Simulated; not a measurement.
# Sb2Y2, a composed functional: a self-consistent calculation at fixed positions

Program: an electronic-structure code (development build), plane waves with its own PAW datasets. The cell is disordered. It was generated, and needn't be a real material.

## Input

Lengths are in Å, energies in eV and positions fractional. Keys for the starting density, mixing and convergence are left out.

```yaml
crystal:
  lattice:
    - [5.530377, -0.446765, 0.072841]
    - [0.682744, 5.595642, -0.432983]
    - [-0.41072, -0.206266, 4.061655]
  atoms:
    - { symbol: Sb, position: [0.556559, 0.067745, 0.637055] }
    - { symbol: Sb, position: [0.089375, 0.125121, 0.288779] }
    - { symbol: "Y", position: [0.642954, 0.492502, 0.22808] }
    - { symbol: "Y", position: [0.162695, 0.689715, 0.715357] }
kpoints:
  mp_grid: { grid: [3, 3, 5], shift: [0.5, 0.0, 0.5] }
magnetization:
  spin_polarized: false
scf:
  occupations: { method: fermi_dirac }
  lower_state_search: "off"
hamiltonian:
  pseudopotentials: { kind: paw }
  xc: { exchange: { rpw86: 0.83, rpbe: 0.17 }, correlation: lda }
basis:
  ecutwfc: 420
```

## Result

- Free energy: -21023.7530 eV per cell, -5255.9383 eV per atom (its zero depends on the PAW datasets)
- Energy extrapolated to zero smearing: -21023.6794 eV per cell
- Valence electrons: 52
- k-points at the start of the run: 23
- Spin: not polarised

Electrons near each atom are the smooth valence density's integral over a sphere (radii in Å: Sb 1.40, Y 1.40). The spheres may overlap, only waves up to 11 Å⁻¹ are summed, and the values aren't ionic charges.

| Atom | Electrons |
|---|---|
| Sb 1 | 13.18 |
| Sb 2 | 13.17 |
| Y 3 | 8.87 |
| Y 4 | 8.87 |

Long-wave Fourier components of the smooth valence density, as its integral over the cell times exp(-iG·r), in electrons:

| h k l | d, Å | Re | Im |
|---|---|---|---|
| 0 1 0 | 5.597 | 8.80 | -6.67 |
| 1 0 0 | 5.527 | -2.01 | -2.93 |
| 0 0 1 | 4.036 | -10.4 | -2.42 |
| 1 1 0 | 3.990 | 3.41 | -2.66 |
| 1 -1 0 | 3.878 | -2.99 | -4.96 |
| 0 1 -1 | 3.507 | 1.68 | -0.82 |
| 1 0 -1 | 3.388 | 0.92 | 9.12 |
| 1 0 1 | 3.144 | 4.22 | -7.46 |
| 1 1 -1 | 3.083 | 25.2 | 3.77 |
| 0 1 1 | 3.082 | -15.8 | 6.31 |
| 1 -1 1 | 2.852 | 4.24 | -22.5 |
| 0 2 0 | 2.799 | 6.78 | -17.4 |
| 2 0 0 | 2.764 | 6.77 | -21.8 |
| 1 -1 -1 | 2.744 | 5.57 | 20.8 |

This state isn't known to be the ground state.
